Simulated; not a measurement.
# Hg8Sc4, r2SCAN: a self-consistent calculation at fixed positions

Program: an electronic-structure code (development build), plane waves with its own PAW datasets. The cell is a known structure type with other elements put in, then strained and with its atoms displaced. It was generated, and needn't be a real material.

## Input

Lengths are in Å, energies in eV and positions fractional. Keys for the starting density, mixing and convergence are left out.

```yaml
crystal:
  lattice:
    - [6.113689, -0.010746, -0.020292]
    - [-3.066151, 5.332872, 0.000347]
    - [-0.033077, -0.018444, 10.009752]
  atoms:
    - { symbol: Hg, position: [0.993571, 0.037154, 0.042061] }
    - { symbol: Hg, position: [0.904054, 0.918145, 0.487579] }
    - { symbol: Sc, position: [0.308136, 0.756348, 0.040499] }
    - { symbol: Sc, position: [0.665682, 0.350057, 0.546456] }
    - { symbol: Sc, position: [0.359479, 0.738911, 0.430512] }
    - { symbol: Sc, position: [0.636244, 0.346941, 0.959516] }
    - { symbol: Hg, position: [0.834117, 0.699258, 0.279571] }
    - { symbol: Hg, position: [0.242605, 0.800622, 0.7185] }
    - { symbol: Hg, position: [0.381795, 0.20274, 0.2706] }
    - { symbol: Hg, position: [0.115555, 0.405924, 0.750803] }
    - { symbol: Hg, position: [0.816605, 0.118609, 0.264992] }
    - { symbol: Hg, position: [0.626689, 0.753932, 0.766975] }
kpoints:
  mp_grid: { grid: [4, 4, 2], shift: [0.0, 0.5, 0.5] }
magnetization:
  spin_polarized: false
scf:
  occupations: { method: gaussian, width: 0.0203 }
  lower_state_search: "off"
hamiltonian:
  pseudopotentials: { kind: paw }
  xc: r2scan
basis:
  ecutwfc: 500
```

## Result

- Free energy: -119179.1939 eV per cell, -9931.5995 eV per atom (its zero depends on the PAW datasets)
- Energy extrapolated to zero smearing: -119179.1927 eV per cell
- Valence electrons: 204
- k-points at the start of the run: 16
- Spin: not polarised

Electrons near each atom are the smooth valence density's integral over a sphere (radii in Å: Hg 1.40, Sc 1.40). The spheres may overlap, only waves up to 11 Å⁻¹ are summed, and the values aren't ionic charges.

| Atom | Electrons |
|---|---|
| Hg 1 | 18.59 |
| Hg 2 | 18.79 |
| Sc 3 | 9.18 |
| Sc 4 | 9.18 |
| Sc 5 | 9.24 |
| Sc 6 | 9.15 |
| Hg 7 | 18.82 |
| Hg 8 | 19.09 |
| Hg 9 | 18.60 |
| Hg 10 | 18.98 |
| Hg 11 | 18.74 |
| Hg 12 | 18.66 |

Long-wave Fourier components of the smooth valence density, as its integral over the cell times exp(-iG·r), in electrons:

| h k l | d, Å | Re | Im |
|---|---|---|---|
| 0 0 1 | 10.009 | -9.26 | -7.77 |
| 0 1 0 | 5.327 | 24.9 | 19.7 |
| 1 -1 0 | 5.311 | 17.8 | 8.88 |
| 1 0 0 | 5.295 | 16.7 | 12.1 |
| 0 0 2 | 5.005 | -37.8 | 6.79 |
| 0 1 -1 | 4.710 | 25.1 | 15.0 |
| 1 -1 -1 | 4.699 | 24.3 | 27.2 |
| 0 1 1 | 4.696 | -24.4 | -39.8 |
| 1 0 -1 | 4.695 | -24.3 | -3.27 |
| 1 -1 1 | 4.684 | -24.5 | -17.4 |
| 1 0 1 | 4.666 | 26.6 | -15.2 |
| 0 1 -2 | 3.654 | 17.2 | 2.20 |
| 1 0 -2 | 3.651 | 19.4 | 16.0 |
| 1 -1 -2 | 3.649 | 9.48 | -18.6 |

This state isn't known to be the ground state.
